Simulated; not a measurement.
# BiNaF6, r2SCAN: a self-consistent calculation at fixed positions

Program: an electronic-structure code (development build), plane waves with its own PAW datasets. The cell is strained, with displaced atoms. It was generated, and needn't be a real material.

## Input

Lengths are in Å, energies in eV and positions fractional. Keys for the starting density, mixing and convergence are left out.

```yaml
crystal:
  lattice:
    - [5.445567, 0.280151, -0.07253]
    - [-2.480166, 4.548207, 0.002422]
    - [-0.228775, -3.161633, 5.005025]
  atoms:
    - { symbol: Bi, position: [0.986349, 0.969584, 0.997866] }
    - { symbol: Na, position: [0.500096, 0.997972, 0.484304] }
    - { symbol: F, position: [0.405002, 0.20577, 0.225843] }
    - { symbol: F, position: [0.040726, 0.455043, 0.25708] }
    - { symbol: F, position: [0.832541, 0.84466, 0.232309] }
    - { symbol: F, position: [0.583399, 0.791811, 0.761756] }
    - { symbol: F, position: [0.952347, 0.573083, 0.763346] }
    - { symbol: F, position: [0.183483, 0.160899, 0.759767] }
kpoints:
  mp_grid: { grid: [4, 5, 4], shift: [0.5, 0.5, 0.5] }
magnetization:
  spin_polarized: false
scf:
  occupations: { method: fermi_dirac }
  lower_state_search: "off"
hamiltonian:
  pseudopotentials: { kind: paw }
  xc: r2scan
basis:
  ecutwfc: 500
```

## Result

- Free energy: -18758.1233 eV per cell, -2344.7654 eV per atom (its zero depends on the PAW datasets)
- Energy extrapolated to zero smearing: -18758.1233 eV per cell
- Valence electrons: 66
- k-points at the start of the run: 40
- Spin: not polarised

Electrons near each atom are the smooth valence density's integral over a sphere (radii in Å: Bi 1.40, Na 1.40, F 0.96). The spheres may overlap, only waves up to 11 Å⁻¹ are summed, and the values aren't ionic charges.

| Atom | Electrons |
|---|---|
| Bi 1 | 13.46 |
| Na 2 | 8.17 |
| F 3 | 6.71 |
| F 4 | 6.66 |
| F 5 | 6.77 |
| F 6 | 6.69 |
| F 7 | 6.83 |
| F 8 | 6.65 |

Long-wave Fourier components of the smooth valence density, as the integral over the cell of the density times exp(-iG·r), in electrons:

| h k l | d, Å | Re | Im |
|---|---|---|---|
| 0 0 1 | 4.981 | 6.20 | -0.55 |
| 1 0 0 | 4.627 | 10.2 | 0.41 |
| 0 1 -1 | 4.473 | 9.71 | 2.28 |
| 1 -1 0 | 4.321 | 8.88 | -2.33 |
| 1 0 -1 | 4.163 | 15.7 | 1.12 |
| 0 1 0 | 3.938 | 15.3 | 2.75 |
| 1 -1 1 | 3.825 | 14.9 | -0.61 |
| 0 1 -2 | 2.935 | 16.3 | 0.97 |
| 1 0 1 | 2.932 | 14.6 | 0.75 |
| 1 -1 -1 | 2.894 | 17.7 | -2.89 |
| 1 1 -1 | 2.828 | -3.28 | 2.18 |
| 2 -1 0 | 2.711 | 3.08 | -1.84 |
| 1 0 -2 | 2.588 | -5.56 | 0.41 |
| 1 -2 1 | 2.587 | -1.61 | -2.52 |

This state isn't known to be the ground state.
